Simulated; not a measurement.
# Cl7Zn2Cs3, r2SCAN: a self-consistent calculation at fixed positions

Program: an electronic-structure code (development build), plane waves with its own PAW datasets. The cell is a known structure type with other elements put in, at an estimated volume, with no exact symmetry. It was generated, and needn't be a real material.

## Input

Lengths are in Å, energies in eV and positions fractional. Keys for the starting density, mixing and convergence are left out.

```yaml
crystal:
  lattice:
    - [-0.00295437, 4.90401189, -0.00255049]
    - [4.88613321, -0.00295437, -0.01666603]
    - [2.48498865, 2.45716953, -12.87823493]
  atoms:
    - { symbol: Cl, position: [0.492913, 0.505961, 0.993931] }
    - { symbol: Cl, position: [0.596329, 0.084243, 0.803525] }
    - { symbol: Cl, position: [0.130935, 0.622824, 0.806382] }
    - { symbol: Cl, position: [0.399259, 0.921622, 0.196963] }
    - { symbol: Cl, position: [0.912941, 0.398322, 0.198198] }
    - { symbol: Zn, position: [0.427342, 0.376723, 0.186694] }
    - { symbol: Zn, position: [0.578869, 0.594396, 0.801218] }
    - { symbol: Cs, position: [0.198106, 0.192198, 0.618838] }
    - { symbol: Cs, position: [0.822635, 0.817542, 0.390112] }
    - { symbol: Cl, position: [0.316181, 0.313414, 0.381499] }
    - { symbol: Cl, position: [0.686332, 0.679217, 0.61848] }
    - { symbol: Cs, position: [0.012158, 0.997886, 0.000759] }
kpoints:
  mp_grid: { grid: [4, 4, 2], shift: [0.5, 0.5, 0.5] }
magnetization:
  spin_polarized: false
scf:
  occupations: { method: fermi_dirac }
  lower_state_search: "off"
hamiltonian:
  pseudopotentials: { kind: paw }
  xc: r2scan
basis:
  ecutwfc: 500
```

## Result

- Free energy: -31314.7750 eV per cell, -2609.5646 eV per atom (its zero depends on the PAW datasets)
- Energy extrapolated to zero smearing: -31314.7750 eV per cell
- Valence electrons: 100
- k-points at the start of the run: 16
- Spin: not polarised

Electrons near each atom are the smooth valence density's integral over a sphere (radii in Å: Cl 1.28, Zn 1.40, Cs 1.40). The spheres may overlap, only waves up to 11 Å⁻¹ are summed, and the values aren't ionic charges.

| Atom | Electrons |
|---|---|
| Cl 1 | 6.28 |
| Cl 2 | 6.30 |
| Cl 3 | 6.33 |
| Cl 4 | 6.31 |
| Cl 5 | 6.29 |
| Zn 6 | 11.18 |
| Zn 7 | 11.30 |
| Cs 8 | 6.72 |
| Cs 9 | 6.73 |
| Cl 10 | 6.27 |
| Cl 11 | 6.31 |
| Cs 12 | 6.71 |

Long-wave Fourier components of the smooth valence density, as its integral over the cell times exp(-iG·r), in electrons:

| h k l | d, Å | Re | Im |
|---|---|---|---|
| 0 0 1 | 12.868 | 9.77 | 0.80 |
| 0 0 2 | 6.434 | -19.5 | -0.59 |
| 1 0 1 | 4.818 | -14.3 | -3.02 |
| 1 0 0 | 4.816 | -18.2 | -1.87 |
| 0 1 1 | 4.806 | -18.1 | -1.89 |
| 0 1 0 | 4.794 | -14.2 | -1.04 |
| 0 0 3 | 4.290 | -12.1 | -1.55 |
| 1 0 2 | 4.259 | 8.21 | 0.70 |
| 0 1 2 | 4.258 | 1.38 | 1.21 |
| 1 0 -1 | 4.256 | 1.90 | 0.23 |
| 0 1 -1 | 4.233 | 8.32 | 0.89 |
| 0 1 3 | 3.556 | 16.2 | 1.48 |
| 1 0 3 | 3.552 | 17.1 | 1.22 |
| 1 0 -2 | 3.549 | 16.5 | -0.69 |

This state isn't known to be the ground state.
